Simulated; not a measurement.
# Ti2Pr2Ge2, PBE: a self-consistent calculation at fixed positions

Program: an electronic-structure code (development build), plane waves with its own PAW datasets. The cell is disordered. It was generated, and needn't be a real material.

## Input

Lengths are in Å, energies in eV and positions fractional. Keys for the starting density, mixing and convergence are left out.

```yaml
crystal:
  lattice:
    - [6.149645, 0.69388, 1.298021]
    - [0.368975, 4.116503, -0.439804]
    - [-0.130019, -0.516712, 5.621427]
  atoms:
    - { symbol: Ti, position: [0.535524, 0.711621, 0.438491] }
    - { symbol: Ti, position: [0.984753, 0.606446, 0.393063] }
    - { symbol: Pr, position: [0.501901, 0.118172, 0.049288] }
    - { symbol: Pr, position: [0.115085, 0.188511, 0.723418] }
    - { symbol: Ge, position: [0.705265, 0.212892, 0.593851] }
    - { symbol: Ge, position: [0.159128, 0.77498, 0.031857] }
kpoints:
  mp_grid: { grid: [3, 5, 4], shift: [0.0, 0.0, 0.0] }
magnetization:
  spin_polarized: false
scf:
  occupations: { method: fermi_dirac }
  lower_state_search: "off"
hamiltonian:
  pseudopotentials: { kind: paw }
  xc: pbe
basis:
  ecutwfc: 420
```

## Result

- Free energy: -27457.0196 eV per cell, -4576.1699 eV per atom (its zero depends on the PAW datasets)
- Energy extrapolated to zero smearing: -27456.5678 eV per cell
- Valence electrons: 78
- k-points at the start of the run: 31
- Spin: not polarised

Electrons near each atom are the smooth valence density's integral over a sphere (radii in Å: Ti 1.40, Pr 1.40, Ge 1.40). The spheres may overlap, only waves up to 11 Å⁻¹ are summed, and the values aren't ionic charges.

| Atom | Electrons |
|---|---|
| Ti 1 | 10.91 |
| Ti 2 | 10.86 |
| Pr 3 | 10.53 |
| Pr 4 | 10.66 |
| Ge 5 | 13.20 |
| Ge 6 | 13.16 |

Long-wave Fourier components of the smooth valence density, as its integral over the cell times exp(-iG·r), in electrons:

| h k l | d, Å | Re | Im |
|---|---|---|---|
| 1 0 0 | 6.084 | 0.99 | -1.91 |
| 0 0 1 | 5.407 | -7.72 | 0.98 |
| 1 0 1 | 4.553 | -0.41 | -17.0 |
| 0 1 0 | 3.979 | 3.97 | 1.76 |
| 1 1 0 | 3.716 | 4.70 | 3.93 |
| 1 0 -1 | 3.671 | 3.17 | -21.6 |
| 0 1 -1 | 3.639 | -8.18 | -2.92 |
| 1 1 -1 | 3.198 | -1.96 | 2.19 |
| 1 -1 1 | 3.053 | -8.25 | -7.88 |
| 1 -1 0 | 3.044 | -18.2 | -6.91 |
| 2 0 0 | 3.042 | 7.76 | -21.7 |
| 1 1 1 | 2.943 | 6.80 | 13.9 |
| 2 0 1 | 2.932 | 2.50 | -13.2 |
| 0 1 1 | 2.897 | 25.0 | 10.4 |

This state isn't known to be the ground state.
